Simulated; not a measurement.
# Zr4Ir12, r2SCAN: a self-consistent calculation at fixed positions

Program: an electronic-structure code (development build), plane waves with its own PAW datasets. The cell is a slab in vacuum. It was generated, and needn't be a real material.

## Input

Lengths are in Å, energies in eV and positions fractional. Keys for the starting density, mixing and convergence are left out.

```yaml
crystal:
  lattice:
    - [4.017255, 0.0, 0.0]
    - [0.034285, 4.0265, 0.0]
    - [0.0, 0.0, 31.17736943]
  atoms:
    - { symbol: Zr, position: [0.029785, 0.022779, 0.33593447] }
    - { symbol: Zr, position: [0.049388, 0.992402, 0.46794272] }
    - { symbol: Zr, position: [0.025836, 0.019956, 0.59343935] }
    - { symbol: Zr, position: [0.013559, 0.997416, 0.72736635] }
    - { symbol: Ir, position: [0.498449, 0.527587, 0.33897322] }
    - { symbol: Ir, position: [0.515227, 0.516947, 0.46357954] }
    - { symbol: Ir, position: [0.516968, 0.488617, 0.5951742] }
    - { symbol: Ir, position: [0.525676, 0.536886, 0.72252092] }
    - { symbol: Ir, position: [0.99564, 0.514415, 0.27356343] }
    - { symbol: Ir, position: [0.020537, 0.483553, 0.40588976] }
    - { symbol: Ir, position: [0.012084, 0.501604, 0.52870518] }
    - { symbol: Ir, position: [0.025791, 0.524252, 0.66151298] }
    - { symbol: Ir, position: [0.512805, 0.993429, 0.27263365] }
    - { symbol: Ir, position: [0.504237, 0.012869, 0.40024241] }
    - { symbol: Ir, position: [0.516519, 0.004998, 0.53233433] }
    - { symbol: Ir, position: [0.521332, 0.00134, 0.66238199] }
kpoints:
  mp_grid: { grid: [5, 5, 1], shift: [0.0, 0.0, 0.0] }
magnetization:
  spin_polarized: false
scf:
  occupations: { method: fermi_dirac }
  lower_state_search: "off"
hamiltonian:
  pseudopotentials: { kind: paw }
  xc: r2scan
efield:
  axis: 3
  dipole_correction: true
  amplitude: 0.103
basis:
  ecutwfc: 500
```

## Result

- Free energy: -160170.2479 eV per cell, -10010.6405 eV per atom (its zero depends on the PAW datasets)
- Energy extrapolated to zero smearing: -160170.0555 eV per cell
- Valence electrons: 252
- k-points at the start of the run: 13
- Spin: not polarised

Electrons near each atom are the smooth valence density's integral over a sphere (radii in Å: Zr 1.40, Ir 1.40). The spheres may overlap, only waves up to 11 Å⁻¹ are summed, and the values aren't ionic charges.

| Atom | Electrons |
|---|---|
| Zr 1 | 10.18 |
| Zr 2 | 10.26 |
| Zr 3 | 10.16 |
| Zr 4 | 9.98 |
| Ir 5 | 16.02 |
| Ir 6 | 16.09 |
| Ir 7 | 16.01 |
| Ir 8 | 16.01 |
| Ir 9 | 15.81 |
| Ir 10 | 16.07 |
| Ir 11 | 16.06 |
| Ir 12 | 16.01 |
| Ir 13 | 15.80 |
| Ir 14 | 16.06 |
| Ir 15 | 16.06 |
| Ir 16 | 16.02 |

Long-wave Fourier components of the smooth valence density, as its integral over the cell times exp(-iG·r), in electrons:

| h k l | d, Å | Re | Im |
|---|---|---|---|
| 0 0 1 | 31.177 | -155 | -3.81 |
| 0 0 2 | 15.589 | -7.79 | 0.52 |
| 0 0 3 | 10.393 | 50.9 | 2.24 |
| 0 0 4 | 7.794 | 9.51 | 2.86 |
| 0 0 5 | 6.236 | -32.4 | -6.03 |
| 0 0 6 | 5.196 | -8.70 | -3.92 |
| 0 0 7 | 4.454 | 26.0 | 17.5 |
| 0 1 0 | 4.027 | -18.2 | 4.82 |
| 1 0 0 | 4.017 | -19.3 | -1.34 |
| 0 1 1 | 3.993 | 10.2 | -2.31 |
| 0 1 -1 | 3.993 | 13.9 | 1.89 |
| 1 0 1 | 3.984 | 9.72 | 0.48 |
| 1 0 -1 | 3.984 | 14.0 | 4.45 |
| 0 1 2 | 3.898 | -0.21 | -6.53 |

This state isn't known to be the ground state.
